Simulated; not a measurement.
# CsBr, LDA: a self-consistent calculation at fixed positions

Program: an electronic-structure code (development build), plane waves with its own PAW datasets. The cell is a known structure type with other elements put in, at an estimated volume. It was generated, and needn't be a real material.

## Input

Lengths are in Å, energies in eV and positions fractional. Keys for the starting density, mixing and convergence are left out.

```yaml
crystal:
  lattice:
    - [0.0, 3.507323, 3.507323]
    - [3.507323, 0.0, 3.507323]
    - [3.507323, 3.507323, 0.0]
  atoms:
    - { symbol: Cs, position: [0.0, 0.0, 0.0] }
    - { symbol: Br, position: [0.5, 0.5, 0.5] }
kpoints:
  mp_grid: { grid: [5, 5, 5], shift: [0.0, 0.0, 0.0] }
magnetization:
  spin_polarized: false
scf:
  occupations: { method: fermi_dirac }
  lower_state_search: "off"
hamiltonian:
  pseudopotentials: { kind: paw }
  xc: lda
basis:
  ecutwfc: 420
```

## Result

- Free energy: -8202.3176 eV per cell, -4101.1588 eV per atom (its zero depends on the PAW datasets)
- Energy extrapolated to zero smearing: -8202.3176 eV per cell
- Valence electrons: 16
- k-points at the start of the run: 10
- Spin: not polarised

Electrons near each atom are the smooth valence density's integral over a sphere (radii in Å: Cs 1.40, Br 1.40). The spheres may overlap, only waves up to 11 Å⁻¹ are summed, and the values aren't ionic charges.

| Atom | Electrons |
|---|---|
| Cs 1 | 6.69 |
| Br 2 | 6.08 |

Long-wave Fourier components of the smooth valence density, as its integral over the cell times exp(-iG·r), in electrons:

| h k l | d, Å | Re | Im |
|---|---|---|---|
| 0 0 1 | 4.050 | 0.32 | 0.00 |
| 0 1 0 | 4.050 | 0.32 | 0.00 |
| 1 0 0 | 4.050 | 0.32 | 0.00 |
| 1 1 1 | 4.050 | 0.32 | 0.00 |
| 0 1 1 | 3.507 | 7.71 | 0.00 |
| 1 0 1 | 3.507 | 7.71 | 0.00 |
| 1 1 0 | 3.507 | 7.71 | 0.00 |
| 0 1 -1 | 2.480 | 3.62 | 0.00 |
| 1 0 -1 | 2.480 | 3.62 | 0.00 |
| 1 1 2 | 2.480 | 3.62 | 0.00 |
| 1 2 1 | 2.480 | 3.62 | 0.00 |
| 1 -1 0 | 2.480 | 3.62 | 0.00 |
| 2 1 1 | 2.480 | 3.62 | 0.00 |
| 0 1 2 | 2.115 | -0.07 | 0.00 |

This state isn't known to be the ground state.
